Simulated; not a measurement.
# I2O2Cl2, a composed functional: a self-consistent calculation at fixed positions

Program: an electronic-structure code (development build), plane waves with its own PAW datasets. The cell matches entry 9009192 of the Crystallography Open Database, at 1.018 times its volume per atom.

## Input

Lengths are in Å, energies in eV and positions fractional. Keys for the starting density, mixing and convergence are left out.

```yaml
crystal:
  lattice:
    - [4.089969, 0.0, 0.0]
    - [0.0, 3.544639, 0.0]
    - [0.0, 0.0, 8.12963]
  atoms:
    - { symbol: I, position: [0.0, 0.5, 0.121] }
    - { symbol: I, position: [0.5, 0.0, 0.879] }
    - { symbol: O, position: [0.0, 0.0, 0.97] }
    - { symbol: O, position: [0.5, 0.5, 0.03] }
    - { symbol: Cl, position: [0.0, 0.0, 0.345] }
    - { symbol: Cl, position: [0.5, 0.5, 0.655] }
kpoints:
  mp_grid: { grid: [5, 5, 3], shift: [0.5, 0.0, 0.5] }
magnetization:
  spin_polarized: false
scf:
  occupations: { method: fermi_dirac, width: 0.0116 }
  lower_state_search: "off"
hamiltonian:
  pseudopotentials: { kind: paw }
  xc:
    exchange: { pbe: { weight: 1.0, kappa: 1.191, mu: 0.1179 } }
    correlation: pbe
basis:
  ecutwfc: 420
```

## Result

- Free energy: -18061.4757 eV per cell, -3010.2460 eV per atom (its zero depends on the PAW datasets)
- Energy extrapolated to zero smearing: -18061.4745 eV per cell
- Valence electrons: 60
- k-points at the start of the run: 18
- Spin: not polarised

Electrons near each atom are the smooth valence density's integral over a sphere (radii in Å: I 1.40, O 0.95, Cl 1.28). The spheres may overlap, only waves up to 11 Å⁻¹ are summed, and the values aren't ionic charges.

| Atom | Electrons |
|---|---|
| I 1 | 15.25 |
| I 2 | 15.25 |
| O 3 | 5.69 |
| O 4 | 5.69 |
| Cl 5 | 6.22 |
| Cl 6 | 6.22 |

Long-wave Fourier components of the smooth valence density, as its integral over the cell times exp(-iG·r), in electrons:

| h k l | d, Å | Re | Im |
|---|---|---|---|
| 0 0 1 | 8.130 | 26.5 | 0.00 |
| 0 0 2 | 4.065 | 7.07 | 0.00 |
| 1 0 1 | 3.654 | 0.00 | -21.3 |
| 1 0 -1 | 3.654 | 0.00 | 21.3 |
| 0 1 1 | 3.249 | 0.00 | 9.95 |
| 0 1 -1 | 3.249 | 0.00 | -9.95 |
| 1 0 2 | 2.883 | 0.00 | -10.0 |
| 1 0 -2 | 2.883 | 0.00 | 10.0 |
| 0 0 3 | 2.710 | 0.87 | 0.00 |
| 1 1 0 | 2.679 | -4.22 | 0.00 |
| 1 -1 0 | 2.679 | -4.22 | 0.00 |
| 0 1 2 | 2.671 | 0.00 | 26.4 |
| 0 1 -2 | 2.671 | 0.00 | -26.4 |
| 1 1 1 | 2.544 | -7.74 | 0.00 |

This state isn't known to be the ground state.
